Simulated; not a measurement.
# Ru2Si2Gd, PBE +U: a self-consistent calculation at fixed positions

Program: an electronic-structure code (development build), plane waves with its own PAW datasets. The cell is a known structure type with other elements put in, at an estimated volume. It was generated, and needn't be a real material.

## Input

Lengths are in Å, energies in eV and positions fractional. Keys for the starting density, mixing and convergence are left out.

```yaml
crystal:
  lattice:
    - [0.0, 4.23661764, 0.0]
    - [4.23661764, 0.0, 0.0]
    - [2.11830833, 2.11830833, -4.91966568]
  atoms:
    - { symbol: Ru, position: [0.75, 0.25, 0.5] }
    - { symbol: Ru, position: [0.25, 0.75, 0.5] }
    - { symbol: Si, position: [0.371, 0.371, 0.258] }
    - { symbol: Si, position: [0.629, 0.629, 0.742] }
    - { symbol: Gd, position: [0.0, 0.0, 0.0] }
kpoints:
  mp_grid: { grid: [5, 5, 4], shift: [0.0, 0.0, 0.0] }
magnetization:
  spin_polarized: true
scf:
  occupations: { method: gaussian, width: 0.0176 }
hamiltonian:
  pseudopotentials: { kind: paw }
  xc: pbe
  hubbard:
    projectors: all-electron-ortho-atomic
    sites:
      - { species: Gd, l: f, u_eff: 2.49 }
      - { species: Ru, l: d, u_eff: 2.78 }
basis:
  ecutwfc: 420
```

## Result

- Free energy: -22360.4003 eV per cell, -4472.0801 eV per atom (its zero depends on the PAW datasets)
- Energy extrapolated to zero smearing: -22360.4001 eV per cell
- Valence electrons: 58
- k-points at the start of the run: 33
- Spin: collinear
- Total spin moment of the cell: about 7.2 μB

Electrons near each atom are the smooth valence density's integral over a sphere (radii in Å: Ru 1.40, Si 1.40, Gd 1.40). The spheres may overlap, only waves up to 11 Å⁻¹ are summed, and the values aren't ionic charges. The spin moments are the program's own, from other spheres that don't overlap.

| Atom | Electrons | Spin moment, μB |
|---|---|---|
| Ru 1 | 15.39 | -0.03 |
| Ru 2 | 15.39 | -0.03 |
| Si 3 | 3.76 | 0.00 |
| Si 4 | 3.76 | 0.00 |
| Gd 5 | 15.59 | 7.08 |

Long-wave Fourier components of the smooth valence density, as its integral over the cell times exp(-iG·r), in electrons:

| h k l | d, Å | Re | Im |
|---|---|---|---|
| 0 0 1 | 4.920 | -12.5 | 0.00 |
| 0 1 0 | 3.891 | 9.94 | 0.00 |
| 0 1 1 | 3.891 | 9.94 | 0.00 |
| 1 0 0 | 3.891 | 9.94 | 0.00 |
| 1 0 1 | 3.891 | 9.94 | 0.00 |
| 1 1 1 | 2.996 | -6.95 | 0.00 |
| 1 -1 0 | 2.996 | -6.95 | 0.00 |
| 0 1 2 | 2.594 | 9.98 | 0.00 |
| 0 1 -1 | 2.594 | 9.98 | 0.00 |
| 1 0 2 | 2.594 | 9.98 | 0.00 |
| 1 0 -1 | 2.594 | 9.98 | 0.00 |
| 1 1 2 | 2.559 | 25.2 | 0.00 |
| 1 1 0 | 2.559 | 25.2 | 0.00 |
| 1 -1 1 | 2.559 | 25.2 | 0.00 |

This state isn't known to be the ground state.
